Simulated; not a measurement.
# Au3Ga3Zn3, r2SCAN: a self-consistent calculation at fixed positions

Program: an electronic-structure code (development build), plane waves with its own PAW datasets. The cell is a known structure type with other elements put in, then strained and with its atoms displaced. It was generated, and needn't be a real material.

## Input

Lengths are in Å, energies in eV and positions fractional. Keys for the starting density, mixing and convergence are left out.

```yaml
crystal:
  lattice:
    - [7.495523, 0.11352, -0.15758]
    - [-3.649451, 6.322916, 0.115291]
    - [-0.072154, 0.019299, 3.252637]
  atoms:
    - { symbol: Au, position: [0.031533, 0.000205, 0.910201] }
    - { symbol: Au, position: [0.345713, 0.664234, 0.695414] }
    - { symbol: Au, position: [0.651714, 0.317397, 0.455703] }
    - { symbol: Ga, position: [0.229567, 0.928621, 0.487067] }
    - { symbol: Ga, position: [0.7186, 0.714836, 0.530034] }
    - { symbol: Ga, position: [0.968722, 0.242433, 0.485489] }
    - { symbol: Zn, position: [0.619085, 0.957143, 0.095491] }
    - { symbol: Zn, position: [0.363635, 0.358882, 0.074222] }
    - { symbol: Zn, position: [0.023715, 0.610409, 0.070153] }
kpoints:
  mp_grid: { grid: [3, 3, 6], shift: [0.5, 0.0, 0.0] }
magnetization:
  spin_polarized: false
scf:
  occupations: { method: fermi_dirac, width: 0.0181 }
  lower_state_search: "off"
hamiltonian:
  pseudopotentials: { kind: paw }
  xc: r2scan
basis:
  ecutwfc: 500
```

## Result

- Free energy: -60838.0373 eV per cell, -6759.7819 eV per atom (its zero depends on the PAW datasets)
- Energy extrapolated to zero smearing: -60838.0359 eV per cell
- Valence electrons: 132
- k-points at the start of the run: 28
- Spin: not polarised

Electrons near each atom are the smooth valence density's integral over a sphere (radii in Å: Au 1.40, Ga 1.40, Zn 1.40). The spheres may overlap, only waves up to 11 Å⁻¹ are summed, and the values aren't ionic charges.

| Atom | Electrons |
|---|---|
| Au 1 | 18.24 |
| Au 2 | 18.04 |
| Au 3 | 17.87 |
| Ga 4 | 12.35 |
| Ga 5 | 12.01 |
| Ga 6 | 12.08 |
| Zn 7 | 11.26 |
| Zn 8 | 11.22 |
| Zn 9 | 11.22 |

Long-wave Fourier components of the smooth valence density, as its integral over the cell times exp(-iG·r), in electrons:

| h k l | d, Å | Re | Im |
|---|---|---|---|
| 1 0 0 | 6.546 | 3.58 | -3.78 |
| 0 1 0 | 6.377 | 5.07 | 5.31 |
| 1 -1 0 | 6.372 | 3.11 | 0.94 |
| 1 1 0 | 3.747 | 23.4 | -2.73 |
| 2 -1 0 | 3.744 | 8.20 | -4.80 |
| 1 -2 0 | 3.649 | 15.9 | 1.63 |
| 2 0 0 | 3.273 | 1.55 | -10.1 |
| 0 0 1 | 3.250 | -10.8 | 2.51 |
| 0 2 0 | 3.188 | -6.40 | 5.23 |
| 2 -2 0 | 3.186 | -1.03 | -1.52 |
| 1 0 -1 | 2.948 | -2.97 | -14.3 |
| 1 -1 -1 | 2.947 | 18.7 | -1.23 |
| 0 1 1 | 2.911 | -7.87 | 5.46 |
| 0 1 -1 | 2.881 | 19.1 | 2.57 |

This state isn't known to be the ground state.
